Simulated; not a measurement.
# CdIn, PBEsol: a self-consistent calculation at fixed positions

Program: an electronic-structure code (development build), plane waves with its own PAW datasets. The cell is a known structure type with other elements put in, at an estimated volume. It was generated, and needn't be a real material.

## Input

Lengths are in Å, energies in eV and positions fractional. Keys for the starting density, mixing and convergence are left out.

```yaml
crystal:
  lattice:
    - [0.0, 2.784014, 2.784014]
    - [2.784014, 0.0, 2.784014]
    - [2.784014, 2.784014, 0.0]
  atoms:
    - { symbol: Cd, position: [0.0, 0.0, 0.0] }
    - { symbol: In, position: [0.5, 0.5, 0.5] }
kpoints:
  mp_grid: { grid: [6, 6, 6], shift: [0.0, 0.0, 0.0] }
magnetization:
  spin_polarized: false
scf:
  occupations: { method: fermi_dirac }
  lower_state_search: "off"
hamiltonian:
  pseudopotentials: { kind: paw }
  xc: pbesol
basis:
  ecutwfc: 420
```

## Result

- Free energy: -13708.9579 eV per cell, -6854.4790 eV per atom (its zero depends on the PAW datasets)
- Energy extrapolated to zero smearing: -13708.9484 eV per cell
- Valence electrons: 33
- k-points at the start of the run: 16
- Spin: not polarised

Electrons near each atom are the smooth valence density's integral over a sphere (radii in Å: Cd 1.40, In 1.40). The spheres may overlap, only waves up to 11 Å⁻¹ are summed, and the values aren't ionic charges.

| Atom | Electrons |
|---|---|
| Cd 1 | 18.95 |
| In 2 | 11.60 |

Long-wave Fourier components of the smooth valence density, as its integral over the cell times exp(-iG·r), in electrons:

| h k l | d, Å | Re | Im |
|---|---|---|---|
| 0 0 1 | 3.215 | 6.06 | 0.00 |
| 0 1 0 | 3.215 | 6.06 | 0.00 |
| 1 0 0 | 3.215 | 6.06 | 0.00 |
| 1 1 1 | 3.215 | 6.06 | 0.00 |
| 0 1 1 | 2.784 | 19.7 | 0.00 |
| 1 0 1 | 2.784 | 19.7 | 0.00 |
| 1 1 0 | 2.784 | 19.7 | 0.00 |
| 0 1 -1 | 1.969 | 13.6 | 0.00 |
| 1 0 -1 | 1.969 | 13.6 | 0.00 |
| 1 1 2 | 1.969 | 13.6 | 0.00 |
| 1 2 1 | 1.969 | 13.6 | 0.00 |
| 1 -1 0 | 1.969 | 13.6 | 0.00 |
| 2 1 1 | 1.969 | 13.6 | 0.00 |
| 0 1 2 | 1.679 | 3.62 | 0.00 |

This state isn't known to be the ground state.
